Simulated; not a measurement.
# Th2Si2O8, a composed functional: a self-consistent calculation at fixed positions

Program: an electronic-structure code (development build), plane waves with its own PAW datasets. The cell is strained, with displaced atoms. It was generated, and needn't be a real material.

## Input

Lengths are in Å, energies in eV and positions fractional. Keys for the starting density, mixing and convergence are left out.

```yaml
crystal:
  lattice:
    - [-3.87191, 3.681246, 3.124444]
    - [3.797114, -3.776548, 3.147591]
    - [3.777381, 3.682019, -3.232022]
  atoms:
    - { symbol: Th, position: [0.000705, 0.998167, 0.996227] }
    - { symbol: Th, position: [0.72592, 0.225048, 0.482185] }
    - { symbol: Si, position: [0.489164, 0.483149, 0.011914] }
    - { symbol: Si, position: [0.255504, 0.764679, 0.514956] }
    - { symbol: O, position: [0.518064, 0.347882, 0.170893] }
    - { symbol: O, position: [0.10499, 0.413815, 0.327566] }
    - { symbol: O, position: [0.182476, 0.351528, 0.838406] }
    - { symbol: O, position: [0.082472, 0.774494, 0.661298] }
    - { symbol: O, position: [0.259123, 0.904779, 0.333676] }
    - { symbol: O, position: [0.686406, 0.502255, 0.860495] }
    - { symbol: O, position: [0.591378, 0.937774, 0.680517] }
    - { symbol: O, position: [0.643418, 0.819549, 0.17094] }
kpoints:
  mp_grid: { grid: [4, 4, 4], shift: [0.0, 0.0, 0.5] }
magnetization:
  spin_polarized: false
scf:
  occupations: { method: fermi_dirac }
  lower_state_search: "off"
hamiltonian:
  pseudopotentials: { kind: paw }
  xc: { exchange: { pbe: 0.63, rpbe: 0.37 }, correlation: pbe }
basis:
  ecutwfc: 420
```

## Result

- Free energy: -32317.0039 eV per cell, -2693.0837 eV per atom (its zero depends on the PAW datasets)
- Energy extrapolated to zero smearing: -32317.0039 eV per cell
- Valence electrons: 80
- k-points at the start of the run: 32
- Spin: not polarised

Electrons near each atom are the smooth valence density's integral over a sphere (radii in Å: Th 1.40, Si 1.40, O 0.95). The spheres may overlap, only waves up to 11 Å⁻¹ are summed, and the values aren't ionic charges.

| Atom | Electrons |
|---|---|
| Th 1 | 8.41 |
| Th 2 | 8.46 |
| Si 3 | 8.31 |
| Si 4 | 7.30 |
| O 5 | 5.97 |
| O 6 | 5.72 |
| O 7 | 5.91 |
| O 8 | 5.82 |
| O 9 | 5.91 |
| O 10 | 5.76 |
| O 11 | 5.88 |
| O 12 | 5.81 |

Long-wave Fourier components of the smooth valence density, as its integral over the cell times exp(-iG·r), in electrons:

| h k l | d, Å | Re | Im |
|---|---|---|---|
| 1 -1 0 | 5.346 | -0.41 | -0.22 |
| 0 0 1 | 5.210 | 1.21 | -1.39 |
| 1 0 -1 | 4.886 | 1.79 | -2.50 |
| 0 1 -1 | 4.845 | -1.44 | -0.74 |
| 0 1 0 | 4.773 | 2.39 | -1.16 |
| 1 0 0 | 4.702 | -0.74 | 1.12 |
| 1 -1 -1 | 3.785 | 22.8 | -0.32 |
| 1 -1 1 | 3.679 | 23.9 | 0.04 |
| 1 1 -1 | 3.134 | 1.70 | -1.26 |
| 2 -1 -1 | 2.999 | -6.46 | -4.63 |
| 1 0 -2 | 2.985 | -3.42 | -3.62 |
| 1 -2 0 | 2.981 | -8.22 | 4.16 |
| 1 -2 1 | 2.971 | -1.15 | -3.51 |
| 0 1 -2 | 2.949 | -6.26 | 5.09 |

This state isn't known to be the ground state.
